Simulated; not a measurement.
# TbO2, PBE +U with spin-orbit coupling: a self-consistent calculation at fixed positions

Program: an electronic-structure code (development build), plane waves with its own PAW datasets. The cell is a known structure type with other elements put in, at an estimated volume. It was generated, and needn't be a real material.

## Input

Lengths are in Å, energies in eV and positions fractional. Keys for the starting density, mixing and convergence are left out.

```yaml
crystal:
  lattice:
    - [0.0, 2.53439427, 2.53439427]
    - [2.53439427, 0.0, 2.53439427]
    - [2.53439427, 2.53439427, 0.0]
  atoms:
    - { symbol: Tb, position: [0.0, 0.0, 0.0] }
    - { symbol: O, position: [0.25, 0.25, 0.25] }
    - { symbol: O, position: [0.75, 0.75, 0.75] }
kpoints:
  mp_grid: { grid: [6, 6, 6], shift: [0.0, 0.0, 0.0] }
magnetization:
  noncollinear: true
  spin_orbit: true
scf:
  occupations: { method: fermi_dirac }
hamiltonian:
  pseudopotentials: { kind: paw_fr }
  xc: pbe
  hubbard:
    projectors: all-electron-ortho-atomic
    sites: [{ species: Tb, l: f, u_eff: 3.84 }]
basis:
  ecutwfc: 420
```

## Result

- Free energy: -11086.3882 eV per cell, -3695.4627 eV per atom (its zero depends on the PAW datasets)
- Energy extrapolated to zero smearing: -11086.3301 eV per cell
- Valence electrons: 31
- k-points at the start of the run: 112 (the crystal's symmetry wasn't imposed)
- Spin: spinor wavefunctions, with every site's spin moment under 0.01 μB

Electrons near each atom are the smooth valence density's integral over a sphere (radii in Å: Tb 1.40, O 0.95). The spheres may overlap, only waves up to 11 Å⁻¹ are summed, and the values aren't ionic charges.

| Atom | Electrons |
|---|---|
| Tb 1 | 17.35 |
| O 2 | 5.75 |
| O 3 | 5.75 |

Eigenvalues of the Hubbard occupation matrices (spin and orbital together):

- Tb 1 4f: 0.03 0.03 0.04 0.04 0.09 0.09 0.91 0.91 0.99 0.99 0.99 0.99 0.99 0.99

Long-wave Fourier components of the smooth valence density, as its integral over the cell times exp(-iG·r), in electrons:

| h k l | d, Å | Re | Im |
|---|---|---|---|
| 0 0 1 | 2.926 | 11.4 | 0.00 |
| 0 1 0 | 2.926 | 11.4 | 0.00 |
| 1 0 0 | 2.926 | 11.4 | 0.00 |
| 1 1 1 | 2.926 | 11.4 | 0.00 |
| 0 1 1 | 2.534 | 2.00 | 0.00 |
| 1 0 1 | 2.534 | 2.00 | 0.00 |
| 1 1 0 | 2.534 | 2.00 | 0.00 |
| 0 1 -1 | 1.792 | 11.5 | 0.00 |
| 1 0 -1 | 1.792 | 11.5 | 0.00 |
| 1 1 2 | 1.792 | 11.6 | 0.00 |
| 1 2 1 | 1.792 | 11.6 | 0.00 |
| 1 -1 0 | 1.792 | 11.5 | 0.00 |
| 2 1 1 | 1.792 | 11.6 | 0.00 |
| 0 1 2 | 1.528 | 4.73 | 0.00 |

A later search on this cell and these settings reached a state 1878 meV per atom lower, so the state above isn't the ground state. An open f shell has many self-consistent states, and a run often ends in a higher one.
